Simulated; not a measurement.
# ZnPtC6N6, a composed functional: a self-consistent calculation at fixed positions

Program: an electronic-structure code (development build), plane waves with its own PAW datasets. The cell matches entry 4100933 of the Crystallography Open Database, at 1.032 times its volume per atom.

## Input

Lengths are in Å, energies in eV and positions fractional. Keys for the starting density, mixing and convergence are left out.

```yaml
crystal:
  lattice:
    - [0.0, 5.30980153, 5.30980153]
    - [5.30980153, 0.0, 5.30980153]
    - [5.30980153, 5.30980153, 0.0]
  atoms:
    - { symbol: Zn, position: [0.5, 0.5, 0.5] }
    - { symbol: Pt, position: [0.0, 0.0, 0.0] }
    - { symbol: C, position: [0.193, 0.193, 0.807] }
    - { symbol: C, position: [0.807, 0.807, 0.193] }
    - { symbol: C, position: [0.807, 0.193, 0.193] }
    - { symbol: C, position: [0.193, 0.807, 0.807] }
    - { symbol: C, position: [0.193, 0.807, 0.193] }
    - { symbol: C, position: [0.807, 0.193, 0.807] }
    - { symbol: "N", position: [0.2969, 0.2969, 0.7031] }
    - { symbol: "N", position: [0.7031, 0.7031, 0.2969] }
    - { symbol: "N", position: [0.7031, 0.2969, 0.2969] }
    - { symbol: "N", position: [0.2969, 0.7031, 0.7031] }
    - { symbol: "N", position: [0.2969, 0.7031, 0.2969] }
    - { symbol: "N", position: [0.7031, 0.2969, 0.7031] }
kpoints:
  mp_grid: { grid: [3, 3, 3], shift: [0.0, 0.0, 0.0] }
magnetization:
  spin_polarized: false
scf:
  occupations: { method: fermi_dirac, width: 0.1017 }
  lower_state_search: "off"
hamiltonian:
  pseudopotentials: { kind: paw }
  xc:
    exchange: { pbe: { weight: 1.0, kappa: 1.042, mu: 0.2715 } }
    correlation: pbesol
basis:
  ecutwfc: 420
```

## Result

- Free energy: -19838.5965 eV per cell, -1417.0426 eV per atom (its zero depends on the PAW datasets)
- Energy extrapolated to zero smearing: -19838.5965 eV per cell
- Valence electrons: 84
- k-points at the start of the run: 4
- Spin: not polarised

Electrons near each atom are the smooth valence density's integral over a sphere (radii in Å: Zn 1.40, Pt 1.40, C 1.06, N 1.02). The spheres may overlap, only waves up to 11 Å⁻¹ are summed, and the values aren't ionic charges.

| Atom | Electrons |
|---|---|
| Zn 1 | 11.31 |
| Pt 2 | 17.61 |
| C 3 | 4.89 |
| C 4 | 4.89 |
| C 5 | 4.89 |
| C 6 | 4.89 |
| C 7 | 4.89 |
| C 8 | 4.89 |
| N 9 | 5.48 |
| N 10 | 5.48 |
| N 11 | 5.48 |
| N 12 | 5.48 |
| N 13 | 5.48 |
| N 14 | 5.48 |

Long-wave Fourier components of the smooth valence density, as its integral over the cell times exp(-iG·r), in electrons:

| h k l | d, Å | Re | Im |
|---|---|---|---|
| 0 0 1 | 6.131 | 4.10 | 0.00 |
| 0 1 0 | 6.131 | 4.10 | 0.00 |
| 1 0 0 | 6.131 | 4.10 | 0.00 |
| 1 1 1 | 6.131 | 4.10 | 0.00 |
| 0 1 1 | 5.310 | 43.8 | 0.00 |
| 1 0 1 | 5.310 | 43.8 | 0.00 |
| 1 1 0 | 5.310 | 43.8 | 0.00 |
| 0 1 -1 | 3.755 | 14.0 | 0.00 |
| 1 0 -1 | 3.755 | 14.0 | 0.00 |
| 1 1 2 | 3.755 | 14.0 | 0.00 |
| 1 2 1 | 3.755 | 14.0 | 0.00 |
| 1 -1 0 | 3.755 | 14.0 | 0.00 |
| 2 1 1 | 3.755 | 14.0 | 0.00 |
| 0 1 2 | 3.202 | 3.22 | 0.00 |

This state isn't known to be the ground state.
